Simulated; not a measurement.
# As4Pa2, r2SCAN with spin-orbit coupling: a self-consistent calculation at fixed positions

Program: an electronic-structure code (development build), plane waves with its own PAW datasets. The cell is strained, with displaced atoms. It was generated, and needn't be a real material.

## Input

Lengths are in Å, energies in eV and positions fractional. Keys for the starting density, mixing and convergence are left out.

```yaml
crystal:
  lattice:
    - [4.160933, -0.03606, 0.017357]
    - [-0.03606, 3.91293, 0.003615]
    - [0.03555, 0.007404, 8.037833]
  atoms:
    - { symbol: As, position: [0.983115, 0.515953, 0.33058] }
    - { symbol: As, position: [0.462337, 0.981691, 0.664587] }
    - { symbol: As, position: [0.988188, 0.998069, 0.985298] }
    - { symbol: As, position: [0.504332, 0.520964, 0.984549] }
    - { symbol: Pa, position: [0.016752, 0.524952, 0.707266] }
    - { symbol: Pa, position: [0.545779, 0.038532, 0.242525] }
kpoints:
  mp_grid: { grid: [4, 5, 3], shift: [0.0, 0.0, 0.5] }
magnetization:
  noncollinear: true
  spin_orbit: true
scf:
  occupations: { method: methfessel_paxton, width: 0.0686 }
hamiltonian:
  pseudopotentials: { kind: paw_fr }
  xc: r2scan
basis:
  ecutwfc: 500
```

## Result

- Free energy: -46705.7012 eV per cell, -7784.2835 eV per atom (its zero depends on the PAW datasets)
- Energy extrapolated to zero smearing: -46705.7014 eV per cell
- Valence electrons: 86
- k-points at the start of the run: 31
- Spin: spinor wavefunctions, with every site's spin moment under 0.01 μB

Electrons near each atom are the smooth valence density's integral over a sphere (radii in Å: As 1.40, Pa 1.40). The spheres may overlap, only waves up to 11 Å⁻¹ are summed, and the values aren't ionic charges.

| Atom | Electrons |
|---|---|
| As 1 | 14.34 |
| As 2 | 14.40 |
| As 3 | 14.24 |
| As 4 | 14.23 |
| Pa 5 | 9.73 |
| Pa 6 | 9.72 |

Long-wave Fourier components of the smooth valence density, as its integral over the cell times exp(-iG·r), in electrons:

| h k l | d, Å | Re | Im |
|---|---|---|---|
| 0 0 1 | 8.038 | 11.6 | 2.06 |
| 1 0 0 | 4.160 | 0.52 | 0.98 |
| 0 0 2 | 4.019 | -1.92 | -0.27 |
| 0 1 0 | 3.913 | -0.04 | 3.63 |
| 1 0 1 | 3.708 | 3.99 | -5.06 |
| 1 0 -1 | 3.682 | -7.64 | 9.56 |
| 0 1 1 | 3.521 | -1.00 | 7.73 |
| 0 1 -1 | 3.515 | 4.34 | -7.66 |
| 1 0 2 | 2.903 | -3.50 | 15.8 |
| 1 0 -2 | 2.878 | 2.97 | -14.3 |
| 1 -1 0 | 2.876 | -8.40 | -1.60 |
| 1 1 0 | 2.825 | -7.00 | -0.91 |
| 0 1 2 | 2.806 | 0.29 | -14.4 |
| 0 1 -2 | 2.801 | 0.04 | 15.8 |

This state isn't known to be the ground state.
